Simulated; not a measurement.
# MnTiO3, BLYP: a self-consistent calculation at fixed positions

Program: an electronic-structure code (development build), plane waves with its own PAW datasets. The cell is a known structure type with other elements put in, at an estimated volume. It was generated, and needn't be a real material.

## Input

Lengths are in Å, energies in eV and positions fractional. Keys for the starting density, mixing and convergence are left out.

```yaml
crystal:
  lattice:
    - [3.63478, 0.0, 0.0]
    - [0.0, 3.63478, 0.0]
    - [0.0, 0.0, 3.63478]
  atoms:
    - { symbol: Mn, position: [0.0, 0.0, 0.0] }
    - { symbol: Ti, position: [0.5, 0.5, 0.5] }
    - { symbol: O, position: [0.0, 0.5, 0.5] }
    - { symbol: O, position: [0.5, 0.0, 0.5] }
    - { symbol: O, position: [0.5, 0.5, 0.0] }
kpoints:
  mp_grid: { grid: [5, 5, 5], shift: [0.5, 0.5, 0.5] }
magnetization:
  spin_polarized: false
scf:
  occupations: { method: fermi_dirac, width: 0.0126 }
  lower_state_search: "off"
hamiltonian:
  pseudopotentials: { kind: paw }
  xc: blyp
basis:
  ecutwfc: 420
```

## Result

- Free energy: -8118.6134 eV per cell, -1623.7227 eV per atom (its zero depends on the PAW datasets)
- Energy extrapolated to zero smearing: -8118.6109 eV per cell
- Valence electrons: 45
- k-points at the start of the run: 10
- Spin: not polarised

Electrons near each atom are the smooth valence density's integral over a sphere (radii in Å: Mn 1.40, Ti 1.40, O 0.95). The spheres may overlap, only waves up to 11 Å⁻¹ are summed, and the values aren't ionic charges.

| Atom | Electrons |
|---|---|
| Mn 1 | 13.77 |
| Ti 2 | 13.71 |
| O 3 | 5.83 |
| O 4 | 5.83 |
| O 5 | 5.83 |

Long-wave Fourier components of the smooth valence density, as the integral over the cell of the density times exp(-iG·r), in electrons:

| h k l | d, Å | Re | Im |
|---|---|---|---|
| 0 0 1 | 3.635 | -1.81 | 0.00 |
| 0 1 0 | 3.635 | -1.81 | 0.00 |
| 1 0 0 | 3.635 | -1.81 | 0.00 |
| 0 1 1 | 2.570 | 11.7 | 0.00 |
| 0 1 -1 | 2.570 | 11.7 | 0.00 |
| 1 0 1 | 2.570 | 11.7 | 0.00 |
| 1 0 -1 | 2.570 | 11.7 | 0.00 |
| 1 1 0 | 2.570 | 11.7 | 0.00 |
| 1 -1 0 | 2.570 | 11.7 | 0.00 |
| 1 1 1 | 2.099 | 12.6 | 0.00 |
| 1 1 -1 | 2.099 | 12.6 | 0.00 |
| 1 -1 1 | 2.099 | 12.6 | 0.00 |
| 1 -1 -1 | 2.099 | 12.6 | 0.00 |
| 0 0 2 | 1.817 | 19.1 | 0.00 |

This state isn't known to be the ground state. Spin polarisation was switched off, and a magnetic state may lie much lower.
